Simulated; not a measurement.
# O6Li2GeTe, r2SCAN: a self-consistent calculation at fixed positions

Program: an electronic-structure code (development build), plane waves with its own PAW datasets. The cell is a crystal's, with a point defect. It was generated, and needn't be a real material.

## Input

Lengths are in Å, energies in eV and positions fractional. Keys for the starting density, mixing and convergence are left out.

```yaml
crystal:
  lattice:
    - [2.647692, 4.349149, 0.018225]
    - [-2.434367, 4.225986, -0.079503]
    - [0.022362, -2.892216, 4.820651]
  atoms:
    - { symbol: O, position: [0.274377, 0.352144, 0.907555] }
    - { symbol: Li, position: [0.035906, 0.03073, 0.109094] }
    - { symbol: Ge, position: [0.484354, 0.504672, 0.504411] }
    - { symbol: Te, position: [0.812326, 0.819914, 0.444518] }
    - { symbol: O, position: [0.882975, 0.653014, 0.751032] }
    - { symbol: Li, position: [0.227743, 0.886114, 0.716014] }
    - { symbol: O, position: [0.596861, 0.220039, 0.693722] }
    - { symbol: O, position: [0.104384, 0.429549, 0.241623] }
    - { symbol: O, position: [0.714882, 0.097295, 0.25991] }
    - { symbol: O, position: [0.422782, 0.740022, 0.26837] }
kpoints:
  mp_grid: { grid: [4, 5, 4], shift: [0.5, 0.5, 0.5] }
magnetization:
  spin_polarized: false
scf:
  occupations: { method: methfessel_paxton, width: 0.264 }
  lower_state_search: "off"
hamiltonian:
  pseudopotentials: { kind: paw }
  xc: r2scan
total_charge: 2
basis:
  ecutwfc: 500
```

## Result

- Free energy: -15122.3110 eV per cell, -1512.2311 eV per atom (its zero depends on the PAW datasets)
- Energy extrapolated to zero smearing: -15122.3171 eV per cell
- Valence electrons: 70
- k-points at the start of the run: 40
- Spin: not polarised

Electrons near each atom are the smooth valence density's integral over a sphere (radii in Å: O 0.95, Li 1.40, Ge 1.40, Te 1.40). The spheres may overlap, only waves up to 11 Å⁻¹ are summed, and the values aren't ionic charges.

| Atom | Electrons |
|---|---|
| O 1 | 5.10 |
| Li 2 | 3.45 |
| Ge 3 | 13.64 |
| Te 4 | 14.98 |
| O 5 | 5.44 |
| Li 6 | 3.65 |
| O 7 | 5.63 |
| O 8 | 5.60 |
| O 9 | 5.74 |
| O 10 | 5.64 |

Long-wave Fourier components of the smooth valence density, as its integral over the cell times exp(-iG·r), in electrons:

| h k l | d, Å | Re | Im |
|---|---|---|---|
| 0 0 1 | 4.797 | -19.8 | -5.96 |
| 1 0 0 | 4.296 | -6.96 | 7.91 |
| 1 1 -1 | 4.123 | -4.54 | -6.00 |
| 0 1 0 | 4.052 | -7.93 | 6.51 |
| 1 0 -1 | 3.749 | 8.47 | -11.4 |
| 0 1 -1 | 3.743 | -0.12 | -7.56 |
| 1 1 0 | 3.656 | 0.32 | 16.8 |
| 1 0 1 | 2.838 | 9.51 | -12.3 |
| 1 1 -2 | 2.776 | 10.6 | 11.6 |
| 0 1 1 | 2.699 | 7.41 | -13.1 |
| 2 1 -1 | 2.543 | 12.9 | 0.32 |
| 1 -1 0 | 2.537 | 12.0 | 4.93 |
| 1 2 -1 | 2.438 | 9.52 | 2.25 |
| 0 1 -2 | 2.434 | -0.87 | 4.62 |

This state isn't known to be the ground state.
